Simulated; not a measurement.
# Os2LuB2, PBE: a self-consistent calculation at fixed positions

Program: an electronic-structure code (development build), plane waves with its own PAW datasets. The cell is a known structure type with other elements put in, at an estimated volume. It was generated, and needn't be a real material.

## Input

Lengths are in Å, energies in eV and positions fractional. Keys for the starting density, mixing and convergence are left out.

```yaml
crystal:
  lattice:
    - [0.0, 3.8343, 0.0]
    - [3.8343, 0.0, 0.0]
    - [1.91715, 1.91715, -4.455093]
  atoms:
    - { symbol: Os, position: [0.75, 0.25, 0.5] }
    - { symbol: Os, position: [0.25, 0.75, 0.5] }
    - { symbol: Lu, position: [0.0, 0.0, 0.0] }
    - { symbol: B, position: [0.375, 0.375, 0.25] }
    - { symbol: B, position: [0.625, 0.625, 0.75] }
kpoints:
  mp_grid: { grid: [5, 5, 4], shift: [0.5, 0.5, 0.5] }
magnetization:
  spin_polarized: false
scf:
  occupations: { method: fermi_dirac, width: 0.1353 }
  lower_state_search: "off"
hamiltonian:
  pseudopotentials: { kind: paw }
  xc: pbe
basis:
  ecutwfc: 420
```

## Result

- Free energy: -37814.9882 eV per cell, -7562.9976 eV per atom (its zero depends on the PAW datasets)
- Energy extrapolated to zero smearing: -37814.8976 eV per cell
- Valence electrons: 63
- k-points at the start of the run: 30
- Spin: not polarised

Electrons near each atom are the smooth valence density's integral over a sphere (radii in Å: Os 1.40, Lu 1.40, B 1.15). The spheres may overlap, only waves up to 11 Å⁻¹ are summed, and the values aren't ionic charges.

| Atom | Electrons |
|---|---|
| Os 1 | 15.30 |
| Os 2 | 15.30 |
| Lu 3 | 23.05 |
| B 4 | 3.03 |
| B 5 | 3.03 |

Long-wave Fourier components of the smooth valence density, as its integral over the cell times exp(-iG·r), in electrons:

| h k l | d, Å | Re | Im |
|---|---|---|---|
| 0 0 1 | 4.455 | -3.88 | 0.00 |
| 0 1 0 | 3.522 | 16.3 | 0.00 |
| 0 1 1 | 3.522 | 16.3 | 0.00 |
| 1 0 0 | 3.522 | 16.3 | 0.00 |
| 1 0 1 | 3.522 | 16.3 | 0.00 |
| 1 1 1 | 2.711 | 2.23 | 0.00 |
| 1 -1 0 | 2.711 | 2.24 | 0.00 |
| 0 1 2 | 2.348 | 15.7 | 0.00 |
| 0 1 -1 | 2.348 | 15.7 | 0.00 |
| 1 0 2 | 2.348 | 15.7 | 0.00 |
| 1 0 -1 | 2.348 | 15.7 | 0.00 |
| 1 1 0 | 2.316 | 27.4 | 0.00 |
| 1 1 2 | 2.316 | 27.4 | 0.00 |
| 1 -1 1 | 2.316 | 27.4 | 0.00 |

This state isn't known to be the ground state.
